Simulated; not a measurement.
# F6K2Ir, PBE: a self-consistent calculation at fixed positions

Program: an electronic-structure code (development build), plane waves with its own PAW datasets. The cell is a slab in vacuum. It was generated, and needn't be a real material.

## Input

Lengths are in Å, energies in eV and positions fractional. Keys for the starting density, mixing and convergence are left out.

```yaml
crystal:
  lattice:
    - [11.315926, 0.0, 0.0]
    - [0.145487, -5.938143, 0.0]
    - [0.0, 0.0, 18.72992669]
  atoms:
    - { symbol: F, position: [0.004711, 0.818627, 0.50227031] }
    - { symbol: F, position: [0.991891, 0.310078, 0.49999008] }
    - { symbol: F, position: [0.194069, 0.007072, 0.45381918] }
    - { symbol: F, position: [0.628042, 0.79833, 0.47753866] }
    - { symbol: F, position: [0.434025, 0.515357, 0.52498965] }
    - { symbol: F, position: [0.641949, 0.326528, 0.47601047] }
    - { symbol: K, position: [0.430467, 0.025875, 0.52566586] }
    - { symbol: K, position: [0.21159, 0.542366, 0.4646873] }
    - { symbol: Ir, position: [0.591136, 0.532323, 0.54618082] }
kpoints:
  mp_grid: { grid: [2, 3, 1], shift: [0.5, 0.0, 0.0] }
magnetization:
  spin_polarized: false
scf:
  occupations: { method: fermi_dirac }
  lower_state_search: "off"
hamiltonian:
  pseudopotentials: { kind: paw }
  xc: pbe
efield:
  axis: 3
  dipole_correction: true
  amplitude: -0.087
basis:
  ecutwfc: 420
```

## Result

- Free energy: -19851.7309 eV per cell, -2205.7479 eV per atom (its zero depends on the PAW datasets)
- Energy extrapolated to zero smearing: -19851.5036 eV per cell
- Valence electrons: 77
- k-points at the start of the run: 3
- Spin: not polarised

Electrons near each atom are the smooth valence density's integral over a sphere (radii in Å: F 0.96, K 1.40, Ir 1.40). The spheres may overlap, only waves up to 11 Å⁻¹ are summed, and the values aren't ionic charges.

| Atom | Electrons |
|---|---|
| F 1 | 6.40 |
| F 2 | 6.42 |
| F 3 | 6.53 |
| F 4 | 6.58 |
| F 5 | 6.76 |
| F 6 | 6.65 |
| K 7 | 7.79 |
| K 8 | 7.78 |
| Ir 9 | 16.09 |

Long-wave Fourier components of the smooth valence density, as the integral over the cell of the density times exp(-iG·r), in electrons:

| h k l | d, Å | Re | Im |
|---|---|---|---|
| 0 0 1 | 18.730 | -74.6 | 1.24 |
| 1 0 0 | 11.312 | -17.8 | -1.53 |
| 1 0 1 | 9.683 | 13.3 | -4.14 |
| 1 0 -1 | 9.683 | 20.4 | 7.02 |
| 0 0 2 | 9.365 | 67.9 | -2.10 |
| 1 0 2 | 7.214 | -7.87 | 9.11 |
| 1 0 -2 | 7.214 | -20.6 | -11.5 |
| 0 0 3 | 6.243 | -57.9 | 2.34 |
| 0 1 0 | 5.938 | -14.4 | 4.26 |
| 0 1 1 | 5.660 | 13.2 | -8.21 |
| 0 1 -1 | 5.660 | 14.1 | 0.05 |
| 2 0 0 | 5.656 | 15.1 | -23.0 |
| 1 0 3 | 5.466 | 2.47 | -12.8 |
| 1 0 -3 | 5.466 | 18.5 | 14.2 |

This state isn't known to be the ground state.
